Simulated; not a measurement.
# SiH4, a composed functional: a self-consistent calculation at fixed positions

Program: an electronic-structure code (development build), plane waves with its own PAW datasets. The system is an isolated atom, molecule or cluster in a periodic box.

## Input

Lengths are in Å, energies in eV and positions fractional. Keys for the starting density, mixing and convergence are left out.

```yaml
crystal:
  lattice:
    - [10.256765, 0.0, 0.0]
    - [0.0, 10.762551, 0.0]
    - [0.0, 0.0, 10.693047]
  atoms:
    - { symbol: Si, position: [0.484765542, 0.489898738, 0.489446569] }
    - { symbol: H, position: [0.407155278, 0.388020989, 0.472507777] }
    - { symbol: H, position: [0.564500061, 0.475082265, 0.609456903] }
    - { symbol: H, position: [0.434367715, 0.611979011, 0.488697577] }
    - { symbol: H, position: [0.592844722, 0.493161026, 0.390543097] }
kpoints:
  mp_grid: { grid: [1, 1, 1], shift: [0.0, 0.0, 0.0] }
magnetization:
  spin_polarized: false
scf:
  occupations: { method: fixed }
  lower_state_search: "off"
hamiltonian:
  pseudopotentials: { kind: paw }
  xc: { exchange: pbe, correlation: pbe }
basis:
  ecutwfc: 420
```

## Result

- Free energy: -698.9051 eV per cell, -139.7810 eV per atom (its zero depends on the PAW datasets)
- Valence electrons: 8
- k-points at the start of the run: 1
- Spin: not polarised

Electrons near each atom are the smooth valence density's integral over a sphere (radii in Å: Si 1.40, H 0.66). The spheres may overlap, only waves up to 11 Å⁻¹ are summed, and the values aren't ionic charges.

| Atom | Electrons |
|---|---|
| Si 1 | 4.13 |
| H 2 | 0.79 |
| H 3 | 0.70 |
| H 4 | 0.76 |
| H 5 | 0.70 |

Long-wave Fourier components of the smooth valence density, as its integral over the cell times exp(-iG·r), in electrons:

| h k l | d, Å | Re | Im |
|---|---|---|---|
| 0 1 0 | 10.763 | -7.01 | -0.42 |
| 0 0 1 | 10.693 | -7.01 | -0.47 |
| 1 0 0 | 10.257 | -6.95 | -0.28 |
| 0 1 1 | 7.586 | 6.10 | 0.73 |
| 0 1 -1 | 7.586 | 6.11 | -0.06 |
| 1 1 0 | 7.425 | 6.08 | 0.35 |
| 1 -1 0 | 7.425 | 6.13 | -0.28 |
| 1 0 1 | 7.402 | 6.06 | 0.82 |
| 1 0 -1 | 7.402 | 6.13 | 0.12 |
| 1 1 1 | 6.099 | -5.29 | -0.70 |
| 1 1 -1 | 6.099 | -5.29 | -0.25 |
| 1 -1 1 | 6.099 | -5.34 | -0.33 |
| 1 -1 -1 | 6.099 | -5.37 | 0.37 |
| 0 2 0 | 5.381 | 4.67 | 0.69 |

This state isn't known to be the ground state.
